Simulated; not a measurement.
# Sr2O3Ni, PBE +U: a self-consistent calculation at fixed positions

Program: an electronic-structure code (development build), plane waves with its own PAW datasets. The cell is a known structure type with other elements put in, then strained and with its atoms displaced. It was generated, and needn't be a real material.

## Input

Lengths are in Å, energies in eV and positions fractional. Keys for the starting density, mixing and convergence are left out.

```yaml
crystal:
  lattice:
    - [2.54255, 2.563871, 0.006908]
    - [2.561038, -2.581916, -0.130346]
    - [1.891114, -0.305441, -10.83926]
  atoms:
    - { symbol: Sr, position: [0.427833, 0.42705, 0.725491] }
    - { symbol: Sr, position: [0.565829, 0.561523, 0.272992] }
    - { symbol: O, position: [0.005221, 0.000349, 0.658935] }
    - { symbol: O, position: [0.985693, 0.983274, 0.347387] }
    - { symbol: Ni, position: [0.99365, 0.995004, 0.501271], spin: 2.0 }
    - { symbol: O, position: [0.488642, 0.494491, 0.49844] }
kpoints:
  mp_grid: { grid: [5, 5, 2], shift: [0.5, 0.0, 0.5] }
magnetization:
  spin_polarized: true
  magnetic_field: 92.25
scf:
  occupations: { method: cold, width: 0.0298 }
  lower_state_search: "off"
hamiltonian:
  pseudopotentials: { kind: paw }
  xc: pbe
  hubbard:
    projectors: all-electron-ortho-atomic
    sites: [{ l: d, u_eff: 3.22, site: 4 }]
basis:
  ecutwfc: 420
```

## Result

- Free energy: -14630.4112 eV per cell, -2438.4019 eV per atom (its zero depends on the PAW datasets)
- Energy extrapolated to zero smearing: -14630.4111 eV per cell
- Valence electrons: 56
- k-points at the start of the run: 25
- Spin: collinear
- Total spin moment of the cell: about 1.5 μB

Electrons near each atom are the smooth valence density's integral over a sphere (radii in Å: Sr 1.40, O 0.95, Ni 1.38). The spheres may overlap, only waves up to 11 Å⁻¹ are summed, and the values aren't ionic charges. The spin moments are the program's own, from other spheres that don't overlap.

| Atom | Electrons | Spin moment, μB |
|---|---|---|
| Sr 1 | 8.08 | 0.00 |
| Sr 2 | 8.08 | 0.00 |
| O 3 | 5.70 | 0.00 |
| O 4 | 5.71 | 0.00 |
| Ni 5 | 18.22 | 1.24 |
| O 6 | 5.47 | 0.05 |

Eigenvalues of the Hubbard occupation matrices (spin up; spin down):

- Ni 5 3d: 0.83 0.99 0.99 1.00 1.00; 0.14 0.34 0.98 0.99 1.00

Long-wave Fourier components of the smooth valence density, as its integral over the cell times exp(-iG·r), in electrons:

| h k l | d, Å | Re | Im |
|---|---|---|---|
| 0 0 1 | 10.779 | -32.9 | 0.20 |
| 0 0 2 | 5.389 | 3.33 | -0.12 |
| 0 1 1 | 3.595 | -8.54 | -0.03 |
| 0 0 3 | 3.593 | -4.40 | -0.34 |
| 1 0 0 | 3.592 | 9.34 | 0.30 |
| 0 1 0 | 3.581 | 9.29 | 0.43 |
| 1 0 1 | 3.517 | -8.35 | 0.06 |
| 1 0 -1 | 3.307 | -17.9 | -0.70 |
| 0 1 2 | 3.261 | 12.6 | 0.25 |
| 0 1 -1 | 3.231 | -17.5 | -0.92 |
| 1 0 2 | 3.141 | 12.2 | 0.16 |
| 1 0 -2 | 2.857 | 14.6 | 0.40 |
| 0 1 3 | 2.797 | -6.61 | -0.21 |
| 0 1 -2 | 2.765 | 14.1 | 0.50 |

This state isn't known to be the ground state.
